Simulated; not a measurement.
# FeKS2O8, r2SCAN: a self-consistent calculation at fixed positions

Program: an electronic-structure code (development build), plane waves with its own PAW datasets. The cell is disordered. It was generated, and needn't be a real material.

## Input

Lengths are in Å, energies in eV and positions fractional. Keys for the starting density, mixing and convergence are left out.

```yaml
crystal:
  lattice:
    - [5.522062, -0.161594, 0.269794]
    - [-0.498067, 5.32027, -1.43733]
    - [0.465002, -0.445986, 6.079286]
  atoms:
    - { symbol: Fe, position: [0.914901, 0.450343, 0.772946] }
    - { symbol: K, position: [0.366223, 0.257951, 0.907477] }
    - { symbol: S, position: [0.594723, 0.702934, 0.66243] }
    - { symbol: S, position: [0.996746, 0.622638, 0.344558] }
    - { symbol: O, position: [0.16571, 0.104008, 0.441981] }
    - { symbol: O, position: [0.838588, 0.001569, 0.553898] }
    - { symbol: O, position: [0.674847, 0.784085, 0.028713] }
    - { symbol: O, position: [0.98073, 0.860303, 0.752286] }
    - { symbol: O, position: [0.381026, 0.83908, 0.454513] }
    - { symbol: O, position: [0.147805, 0.81002, 0.043773] }
    - { symbol: O, position: [0.435651, 0.993554, 0.216032] }
    - { symbol: O, position: [0.543896, 0.358369, 0.356077] }
kpoints:
  mp_grid: { grid: [4, 4, 3], shift: [0.5, 0.5, 0.0] }
magnetization:
  spin_polarized: false
scf:
  occupations: { method: fermi_dirac }
  lower_state_search: "off"
hamiltonian:
  pseudopotentials: { kind: paw }
  xc: r2scan
basis:
  ecutwfc: 500
```

## Result

- Free energy: -12350.7142 eV per cell, -1029.2262 eV per atom (its zero depends on the PAW datasets)
- Energy extrapolated to zero smearing: -12350.5111 eV per cell
- Valence electrons: 85
- k-points at the start of the run: 24
- Spin: not polarised

Electrons near each atom are the smooth valence density's integral over a sphere (radii in Å: Fe 1.40, K 1.40, S 1.32, O 0.95). The spheres may overlap, only waves up to 11 Å⁻¹ are summed, and the values aren't ionic charges.

| Atom | Electrons |
|---|---|
| Fe 1 | 14.85 |
| K 2 | 7.84 |
| S 3 | 4.90 |
| S 4 | 4.70 |
| O 5 | 5.25 |
| O 6 | 5.31 |
| O 7 | 5.30 |
| O 8 | 5.31 |
| O 9 | 5.27 |
| O 10 | 5.25 |
| O 11 | 5.18 |
| O 12 | 5.28 |

Long-wave Fourier components of the smooth valence density, as its integral over the cell times exp(-iG·r), in electrons:

| h k l | d, Å | Re | Im |
|---|---|---|---|
| 0 0 1 | 5.737 | -3.82 | 9.74 |
| 1 0 0 | 5.462 | 5.69 | 1.17 |
| 0 1 0 | 5.190 | 3.02 | 7.57 |
| 0 1 -1 | 4.676 | -7.25 | 13.3 |
| 1 0 1 | 4.143 | -12.1 | 15.6 |
| 1 -1 0 | 3.953 | -2.63 | -14.2 |
| 1 -1 1 | 3.865 | -3.63 | -3.88 |
| 1 0 -1 | 3.792 | 9.95 | -18.1 |
| 1 1 0 | 3.597 | -10.3 | -6.52 |
| 0 1 1 | 3.347 | -3.09 | -8.26 |
| 1 1 -1 | 3.305 | -11.5 | 10.4 |
| 0 1 -2 | 2.947 | 2.67 | 14.3 |
| 0 0 2 | 2.868 | -2.06 | 8.81 |
| 1 -1 -1 | 2.865 | 0.90 | -4.34 |

This state isn't known to be the ground state.
